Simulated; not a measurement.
# Cd6Cs2Se, RPBE: a self-consistent calculation at fixed positions

Program: an electronic-structure code (development build), plane waves with its own PAW datasets. The cell is a known structure type with other elements put in, at an estimated volume. It was generated, and needn't be a real material.

## Input

Lengths are in Å, energies in eV and positions fractional. Keys for the starting density, mixing and convergence are left out.

```yaml
crystal:
  lattice:
    - [0.0, 5.201506, 5.201506]
    - [5.201506, 0.0, 5.201506]
    - [5.201506, 5.201506, 0.0]
  atoms:
    - { symbol: Cd, position: [0.75, 0.25, 0.25] }
    - { symbol: Cd, position: [0.25, 0.75, 0.25] }
    - { symbol: Cd, position: [0.25, 0.75, 0.75] }
    - { symbol: Cd, position: [0.75, 0.25, 0.75] }
    - { symbol: Cd, position: [0.25, 0.25, 0.75] }
    - { symbol: Cd, position: [0.75, 0.75, 0.25] }
    - { symbol: Cs, position: [0.25, 0.25, 0.25] }
    - { symbol: Cs, position: [0.75, 0.75, 0.75] }
    - { symbol: Se, position: [0.0, 0.0, 0.0] }
kpoints:
  mp_grid: { grid: [3, 3, 3], shift: [0.0, 0.0, 0.0] }
magnetization:
  spin_polarized: false
scf:
  occupations: { method: methfessel_paxton, width: 0.1036 }
  lower_state_search: "off"
hamiltonian:
  pseudopotentials: { kind: paw }
  xc: rpbe
basis:
  ecutwfc: 420
```

## Result

- Free energy: -66409.5798 eV per cell, -7378.8422 eV per atom (its zero depends on the PAW datasets)
- Energy extrapolated to zero smearing: -66409.5771 eV per cell
- Valence electrons: 154
- k-points at the start of the run: 4
- Spin: not polarised

Electrons near each atom are the smooth valence density's integral over a sphere (radii in Å: Cd 1.40, Cs 1.40, Se 1.40). The spheres may overlap, only waves up to 11 Å⁻¹ are summed, and the values aren't ionic charges.

| Atom | Electrons |
|---|---|
| Cd 1 | 18.70 |
| Cd 2 | 18.70 |
| Cd 3 | 18.70 |
| Cd 4 | 18.70 |
| Cd 5 | 18.70 |
| Cd 6 | 18.70 |
| Cs 7 | 6.72 |
| Cs 8 | 6.72 |
| Se 9 | 15.24 |

Long-wave Fourier components of the smooth valence density, as its integral over the cell times exp(-iG·r), in electrons:

| h k l | d, Å | Re | Im |
|---|---|---|---|
| 0 0 1 | 6.006 | 14.2 | 0.00 |
| 0 1 0 | 6.006 | 14.2 | 0.00 |
| 1 0 0 | 6.006 | 14.2 | 0.00 |
| 1 1 1 | 6.006 | 14.2 | 0.00 |
| 0 1 1 | 5.202 | 36.5 | 0.00 |
| 1 0 1 | 5.202 | 36.5 | 0.00 |
| 1 1 0 | 5.202 | 36.5 | 0.00 |
| 0 1 -1 | 3.678 | -9.68 | 0.00 |
| 1 0 -1 | 3.678 | -9.68 | 0.00 |
| 1 1 2 | 3.678 | -9.68 | 0.00 |
| 1 2 1 | 3.678 | -9.68 | 0.00 |
| 1 -1 0 | 3.678 | -9.68 | 0.00 |
| 2 1 1 | 3.678 | -9.68 | 0.00 |
| 0 1 2 | 3.137 | 11.2 | 0.00 |

This state isn't known to be the ground state.
